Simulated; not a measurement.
# Ir4Si4B, PBE: a self-consistent calculation at fixed positions

Program: an electronic-structure code (development build), plane waves with its own PAW datasets. The cell is a crystal's, with a point defect. It was generated, and needn't be a real material.

## Input

Lengths are in Å, energies in eV and positions fractional. Keys for the starting density, mixing and convergence are left out.

```yaml
crystal:
  lattice:
    - [5.471186, 0.103307, 0.016794]
    - [0.059877, 3.274652, -0.06122]
    - [0.018972, -0.119322, 6.304835]
  atoms:
    - { symbol: Ir, position: [0.478423, 0.761775, 0.203409] }
    - { symbol: Ir, position: [0.00804, 0.754217, 0.307716] }
    - { symbol: Ir, position: [0.497768, 0.236436, 0.783519] }
    - { symbol: Ir, position: [0.013198, 0.225139, 0.716819] }
    - { symbol: Si, position: [0.319995, 0.246228, 0.422484] }
    - { symbol: Si, position: [0.826845, 0.292587, 0.061906] }
    - { symbol: Si, position: [0.660259, 0.763107, 0.567193] }
    - { symbol: Si, position: [0.187383, 0.747822, 0.942089] }
    - { symbol: B, position: [0.644148, 0.308995, 0.368091] }
kpoints:
  mp_grid: { grid: [4, 6, 3], shift: [0.5, 0.5, 0.0] }
magnetization:
  spin_polarized: false
scf:
  occupations: { method: fermi_dirac }
  lower_state_search: "off"
hamiltonian:
  pseudopotentials: { kind: paw }
  xc: pbe
basis:
  ecutwfc: 420
```

## Result

- Free energy: -50440.1954 eV per cell, -5604.4662 eV per atom (its zero depends on the PAW datasets)
- Energy extrapolated to zero smearing: -50440.1330 eV per cell
- Valence electrons: 87
- k-points at the start of the run: 36
- Spin: not polarised

Electrons near each atom are the smooth valence density's integral over a sphere (radii in Å: Ir 1.40, Si 1.40, B 1.15). The spheres may overlap, only waves up to 11 Å⁻¹ are summed, and the values aren't ionic charges.

| Atom | Electrons |
|---|---|
| Ir 1 | 16.78 |
| Ir 2 | 16.39 |
| Ir 3 | 16.46 |
| Ir 4 | 16.34 |
| Si 5 | 4.77 |
| Si 6 | 4.03 |
| Si 7 | 4.59 |
| Si 8 | 4.23 |
| B 9 | 3.60 |

Long-wave Fourier components of the smooth valence density, as its integral over the cell times exp(-iG·r), in electrons:

| h k l | d, Å | Re | Im |
|---|---|---|---|
| 0 0 1 | 6.301 | -2.45 | -1.04 |
| 1 0 0 | 5.468 | -1.68 | -2.52 |
| 1 0 1 | 4.145 | -9.27 | -0.24 |
| 1 0 -1 | 4.115 | -8.95 | -2.08 |
| 0 1 0 | 3.271 | 2.87 | -1.29 |
| 0 0 2 | 3.151 | -32.6 | 2.81 |
| 0 1 -1 | 2.949 | -35.0 | -1.72 |
| 0 1 1 | 2.859 | 33.9 | 2.06 |
| 1 1 0 | 2.855 | 2.14 | 0.04 |
| 1 -1 0 | 2.762 | -1.41 | -1.59 |
| 1 0 2 | 2.738 | 1.19 | 5.01 |
| 2 0 0 | 2.734 | 33.7 | -1.02 |
| 1 0 -2 | 2.722 | 0.32 | -0.73 |
| 1 1 -1 | 2.629 | 1.00 | -0.29 |

This state isn't known to be the ground state.
